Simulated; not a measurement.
# Cs3F6Tl, r2SCAN: a self-consistent calculation at fixed positions

Program: an electronic-structure code (development build), plane waves with its own PAW datasets. The cell is a known structure type with other elements put in, at an estimated volume. It was generated, and needn't be a real material.

## Input

Lengths are in Å, energies in eV and positions fractional. Keys for the starting density, mixing and convergence are left out.

```yaml
crystal:
  lattice:
    - [0.0, 6.70694, 0.0]
    - [6.70694, 0.0, 0.0]
    - [3.35347, 3.35347, -4.84276]
  atoms:
    - { symbol: Cs, position: [0.5, 0.5, 0.0] }
    - { symbol: F, position: [0.21, 0.21, 0.58] }
    - { symbol: F, position: [0.79, 0.79, 0.42] }
    - { symbol: Cs, position: [0.75, 0.25, 0.5] }
    - { symbol: Cs, position: [0.25, 0.75, 0.5] }
    - { symbol: F, position: [0.0, 0.29, 0.0] }
    - { symbol: F, position: [0.29, 0.0, 0.0] }
    - { symbol: F, position: [0.0, 0.71, 0.0] }
    - { symbol: F, position: [0.71, 0.0, 0.0] }
    - { symbol: Tl, position: [0.0, 0.0, 0.0] }
kpoints:
  mp_grid: { grid: [3, 3, 4], shift: [0.0, 0.0, 0.0] }
magnetization:
  spin_polarized: false
scf:
  occupations: { method: fermi_dirac }
  lower_state_search: "off"
hamiltonian:
  pseudopotentials: { kind: paw }
  xc: r2scan
basis:
  ecutwfc: 500
```

## Result

- Free energy: -33381.0361 eV per cell, -3338.1036 eV per atom (its zero depends on the PAW datasets)
- Energy extrapolated to zero smearing: -33381.0361 eV per cell
- Valence electrons: 82
- k-points at the start of the run: 14
- Spin: not polarised

Electrons near each atom are the smooth valence density's integral over a sphere (radii in Å: Cs 1.40, F 0.96, Tl 1.40). The spheres may overlap, only waves up to 11 Å⁻¹ are summed, and the values aren't ionic charges.

| Atom | Electrons |
|---|---|
| Cs 1 | 6.68 |
| F 2 | 6.77 |
| F 3 | 6.77 |
| Cs 4 | 6.71 |
| Cs 5 | 6.71 |
| F 6 | 6.80 |
| F 7 | 6.80 |
| F 8 | 6.80 |
| F 9 | 6.80 |
| Tl 10 | 12.24 |

Long-wave Fourier components of the smooth valence density, as its integral over the cell times exp(-iG·r), in electrons:

| h k l | d, Å | Re | Im |
|---|---|---|---|
| 0 1 0 | 5.514 | 17.5 | 0.00 |
| 0 1 1 | 5.514 | 17.5 | 0.00 |
| 1 0 0 | 5.514 | 17.5 | 0.00 |
| 1 0 1 | 5.514 | 17.5 | 0.00 |
| 0 0 1 | 4.843 | 18.7 | 0.00 |
| 1 1 1 | 4.742 | 10.5 | 0.00 |
| 1 -1 0 | 4.742 | 10.5 | 0.00 |
| 1 1 0 | 3.388 | 2.62 | 0.00 |
| 1 1 2 | 3.388 | 2.62 | 0.00 |
| 1 -1 1 | 3.388 | 2.62 | 0.00 |
| 1 -1 -1 | 3.388 | 2.62 | 0.00 |
| 0 2 1 | 3.353 | 32.0 | 0.00 |
| 2 0 1 | 3.353 | 32.0 | 0.00 |
| 0 1 2 | 2.909 | 4.62 | 0.00 |

This state isn't known to be the ground state.
